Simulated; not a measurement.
# Hg4Cu4Br4S4, r2SCAN: a self-consistent calculation at fixed positions

Program: an electronic-structure code (development build), plane waves with its own PAW datasets. The cell is a known structure type with other elements put in, at an estimated volume. It was generated, and needn't be a real material.

## Input

Lengths are in Å, energies in eV and positions fractional. Keys for the starting density, mixing and convergence are left out.

```yaml
crystal:
  lattice:
    - [8.81330856, 0.0, 0.0]
    - [4.40665428, -8.98873228, 0.0]
    - [0.0, 0.0, -4.51252149]
  atoms:
    - { symbol: Hg, position: [0.7382, 0.0, 0.5] }
    - { symbol: Hg, position: [0.2618, 0.0, 0.5] }
    - { symbol: Hg, position: [0.8529, 0.2942, 0.5] }
    - { symbol: Hg, position: [0.1471, 0.7058, 0.5] }
    - { symbol: Cu, position: [0.5736, 0.2794, 0.0] }
    - { symbol: Cu, position: [0.4264, 0.7206, 0.0] }
    - { symbol: Cu, position: [0.853, 0.7206, 0.0] }
    - { symbol: Cu, position: [0.147, 0.2794, 0.0] }
    - { symbol: Br, position: [0.7525, 0.495, 0.0] }
    - { symbol: Br, position: [0.2475, 0.505, 0.0] }
    - { symbol: Br, position: [0.5, 0.0, 0.0] }
    - { symbol: Br, position: [0.0, 0.0, 0.0] }
    - { symbol: S, position: [0.6078, 0.2586, 0.5] }
    - { symbol: S, position: [0.3922, 0.7414, 0.5] }
    - { symbol: S, position: [0.8664, 0.7414, 0.5] }
    - { symbol: S, position: [0.1336, 0.2586, 0.5] }
kpoints:
  mp_grid: { grid: [3, 2, 4], shift: [0.0, 0.0, 0.0] }
magnetization:
  spin_polarized: false
scf:
  occupations: { method: gaussian, width: 0.1331 }
  lower_state_search: "off"
hamiltonian:
  pseudopotentials: { kind: paw }
  xc: r2scan
basis:
  ecutwfc: 500
```

## Result

- Free energy: -96635.1546 eV per cell, -6039.6972 eV per atom (its zero depends on the PAW datasets)
- Energy extrapolated to zero smearing: -96635.1546 eV per cell
- Valence electrons: 208
- k-points at the start of the run: 12
- Spin: not polarised

Electrons near each atom are the smooth valence density's integral over a sphere (radii in Å: Hg 1.40, Cu 1.40, Br 1.40, S 1.32). The spheres may overlap, only waves up to 11 Å⁻¹ are summed, and the values aren't ionic charges.

| Atom | Electrons |
|---|---|
| Hg 1 | 18.69 |
| Hg 2 | 18.69 |
| Hg 3 | 18.70 |
| Hg 4 | 18.70 |
| Cu 5 | 18.40 |
| Cu 6 | 18.40 |
| Cu 7 | 18.40 |
| Cu 8 | 18.40 |
| Br 9 | 6.12 |
| Br 10 | 6.12 |
| Br 11 | 6.12 |
| Br 12 | 6.08 |
| S 13 | 5.58 |
| S 14 | 5.58 |
| S 15 | 5.58 |
| S 16 | 5.58 |

Long-wave Fourier components of the smooth valence density, as its integral over the cell times exp(-iG·r), in electrons:

| h k l | d, Å | Re | Im |
|---|---|---|---|
| 0 1 0 | 8.989 | 12.7 | 0.00 |
| 1 0 0 | 7.913 | 7.95 | 0.00 |
| 1 1 0 | 7.913 | 7.95 | 0.00 |
| 1 2 0 | 4.955 | -18.9 | 0.00 |
| 1 -1 0 | 4.955 | -18.9 | 0.00 |
| 0 0 1 | 4.513 | 5.62 | 0.00 |
| 0 2 0 | 4.494 | -54.7 | 0.00 |
| 2 1 0 | 4.407 | -56.3 | 0.00 |
| 0 1 1 | 4.033 | -33.0 | 0.00 |
| 0 1 -1 | 4.033 | -33.0 | 0.00 |
| 2 0 0 | 3.957 | -26.4 | 0.00 |
| 2 2 0 | 3.957 | -26.4 | 0.00 |
| 1 0 1 | 3.920 | -24.1 | 0.00 |
| 1 0 -1 | 3.920 | -24.1 | 0.00 |

This state isn't known to be the ground state.
